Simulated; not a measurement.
# Sr4Ru2O8, PBE: a self-consistent calculation at fixed positions

Program: an electronic-structure code (development build), plane waves with its own PAW datasets. The cell matches entry 1542588 of the Crystallography Open Database, at 1.005 times its volume per atom.

## Input

Lengths are in Å, energies in eV and positions fractional. Keys for the starting density, mixing and convergence are left out.

```yaml
crystal:
  lattice:
    - [1.93872, 5.81616, -6.361566]
    - [3.87744, 0.0, 0.0]
    - [-1.93872, 1.93872, 6.361566]
  atoms:
    - { symbol: Sr, position: [0.3231, 0.3538, 0.0307] }
    - { symbol: Sr, position: [0.8231, 0.3538, 0.5307] }
    - { symbol: Sr, position: [0.1769, 0.6462, 0.4693] }
    - { symbol: Sr, position: [0.6769, 0.6462, 0.9693] }
    - { symbol: Ru, position: [0.0, 0.0, 0.0], spin: 2.0 }
    - { symbol: Ru, position: [0.5, 0.0, 0.5], spin: 2.0 }
    - { symbol: O, position: [0.25, 0.0, 0.25] }
    - { symbol: O, position: [0.75, 0.0, 0.75] }
    - { symbol: O, position: [0.0, 0.5, 0.0] }
    - { symbol: O, position: [0.5, 0.5, 0.5] }
    - { symbol: O, position: [0.4185, 0.163, 0.7445] }
    - { symbol: O, position: [0.9185, 0.163, 0.2445] }
    - { symbol: O, position: [0.0815, 0.837, 0.7555] }
    - { symbol: O, position: [0.5815, 0.837, 0.2555] }
kpoints:
  mp_grid: { grid: [3, 5, 3], shift: [0.0, 0.0, 0.5] }
magnetization:
  spin_polarized: true
scf:
  occupations: { method: fermi_dirac, width: 0.141 }
hamiltonian:
  pseudopotentials: { kind: paw }
  xc: pbe
basis:
  ecutwfc: 420
```

## Result

- Free energy: -30483.4609 eV per cell, -2177.3901 eV per atom (its zero depends on the PAW datasets)
- Energy extrapolated to zero smearing: -30483.2360 eV per cell
- Valence electrons: 120
- k-points at the start of the run: 23 (the crystal's symmetry wasn't imposed)
- Spin: collinear, with every site's spin moment under 0.01 μB

Electrons near each atom are the smooth valence density's integral over a sphere (radii in Å: Sr 1.40, Ru 1.40, O 0.95). The spheres may overlap, only waves up to 11 Å⁻¹ are summed, and the values aren't ionic charges.

| Atom | Electrons |
|---|---|
| Sr 1 | 8.10 |
| Sr 2 | 8.10 |
| Sr 3 | 8.10 |
| Sr 4 | 8.10 |
| Ru 5 | 15.88 |
| Ru 6 | 15.88 |
| O 7 | 5.76 |
| O 8 | 5.76 |
| O 9 | 5.76 |
| O 10 | 5.76 |
| O 11 | 5.63 |
| O 12 | 5.63 |
| O 13 | 5.63 |
| O 14 | 5.63 |

Long-wave Fourier components of the smooth valence density, as its integral over the cell times exp(-iG·r), in electrons:

| h k l | d, Å | Re | Im |
|---|---|---|---|
| 1 0 -1 | 6.362 | 31.6 | 0.00 |
| 0 1 0 | 3.709 | 18.7 | 0.00 |
| 1 0 1 | 3.709 | 18.7 | 0.00 |
| 1 1 -1 | 3.709 | 18.7 | 0.00 |
| 2 0 0 | 3.709 | 18.7 | 0.00 |
| 2 0 -2 | 3.181 | 10.3 | 0.00 |
| 0 0 2 | 2.862 | 16.8 | 0.00 |
| 1 -1 -1 | 2.862 | 16.8 | 0.00 |
| 2 1 -2 | 2.862 | 16.8 | 0.00 |
| 3 0 -1 | 2.862 | 16.8 | 0.00 |
| 1 -1 1 | 2.742 | 34.3 | 0.00 |
| 2 1 0 | 2.742 | 34.3 | 0.00 |
| 0 1 -2 | 2.518 | -11.0 | 0.00 |
| 1 1 1 | 2.518 | -11.0 | 0.00 |

This state isn't known to be the ground state.
